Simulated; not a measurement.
# B2O6Ba2Na2, a composed functional: a self-consistent calculation at fixed positions

Program: an electronic-structure code (development build), plane waves with its own PAW datasets. The cell is strained, with displaced atoms. It was generated, and needn't be a real material.

## Input

Lengths are in Å, energies in eV and positions fractional. Keys for the starting density, mixing and convergence are left out.

```yaml
crystal:
  lattice:
    - [4.771166, 2.939325, -0.016391]
    - [4.693139, -2.805174, 0.047287]
    - [0.930933, 0.0833, -6.311915]
  atoms:
    - { symbol: B, position: [0.834552, 0.816415, 0.748367] }
    - { symbol: B, position: [0.169676, 0.170592, 0.2343] }
    - { symbol: O, position: [0.7082, 0.703697, 0.677985] }
    - { symbol: O, position: [0.294507, 0.298067, 0.315132] }
    - { symbol: Ba, position: [0.165212, 0.176999, 0.762259] }
    - { symbol: Ba, position: [0.838421, 0.835262, 0.230756] }
    - { symbol: O, position: [0.674628, 0.101774, 0.794048] }
    - { symbol: O, position: [0.895743, 0.306824, 0.204861] }
    - { symbol: O, position: [0.327479, 0.892284, 0.20321] }
    - { symbol: O, position: [0.120737, 0.671729, 0.788548] }
    - { symbol: Na, position: [0.505729, 0.495221, 0.004882] }
    - { symbol: Na, position: [0.500966, 0.51422, 0.502421] }
kpoints:
  mp_grid: { grid: [4, 4, 3], shift: [0.5, 0.5, 0.0] }
magnetization:
  spin_polarized: false
scf:
  occupations: { method: gaussian, width: 0.1851 }
  lower_state_search: "off"
hamiltonian:
  pseudopotentials: { kind: paw }
  xc:
    exchange: { pbe: { weight: 1.0, kappa: 1.205, mu: 0.2369 } }
    correlation: lda
basis:
  ecutwfc: 420
```

## Result

- Free energy: -18886.8098 eV per cell, -1573.9008 eV per atom (its zero depends on the PAW datasets)
- Energy extrapolated to zero smearing: -18886.8098 eV per cell
- Valence electrons: 80
- k-points at the start of the run: 24
- Spin: not polarised

Electrons near each atom are the smooth valence density's integral over a sphere (radii in Å: B 1.15, O 0.95, Ba 1.40, Na 1.40). The spheres may overlap, only waves up to 11 Å⁻¹ are summed, and the values aren't ionic charges.

| Atom | Electrons |
|---|---|
| B 1 | 5.32 |
| B 2 | 5.38 |
| O 3 | 5.99 |
| O 4 | 5.89 |
| Ba 5 | 7.40 |
| Ba 6 | 7.40 |
| O 7 | 5.84 |
| O 8 | 5.88 |
| O 9 | 5.89 |
| O 10 | 5.82 |
| Na 11 | 8.35 |
| Na 12 | 8.30 |

Long-wave Fourier components of the smooth valence density, as its integral over the cell times exp(-iG·r), in electrons:

| h k l | d, Å | Re | Im |
|---|---|---|---|
| 0 0 1 | 6.314 | 3.16 | -0.10 |
| 1 0 0 | 4.949 | -6.66 | -0.18 |
| 0 1 0 | 4.843 | -6.76 | 0.14 |
| 1 1 0 | 4.683 | 2.73 | -0.29 |
| 1 0 1 | 4.087 | -3.00 | -0.06 |
| 1 1 1 | 4.047 | -3.79 | -0.37 |
| 0 1 1 | 3.949 | -2.98 | -1.98 |
| 0 1 -1 | 3.745 | 9.36 | -0.48 |
| 1 0 -1 | 3.728 | 8.31 | 0.07 |
| 1 1 -1 | 3.529 | 13.1 | 1.29 |
| 0 0 2 | 3.157 | -19.1 | -2.00 |
| 1 -1 0 | 2.871 | 14.2 | 1.33 |
| 1 1 2 | 2.809 | 6.80 | -1.63 |
| 1 0 2 | 2.783 | -11.9 | 0.98 |

This state isn't known to be the ground state.
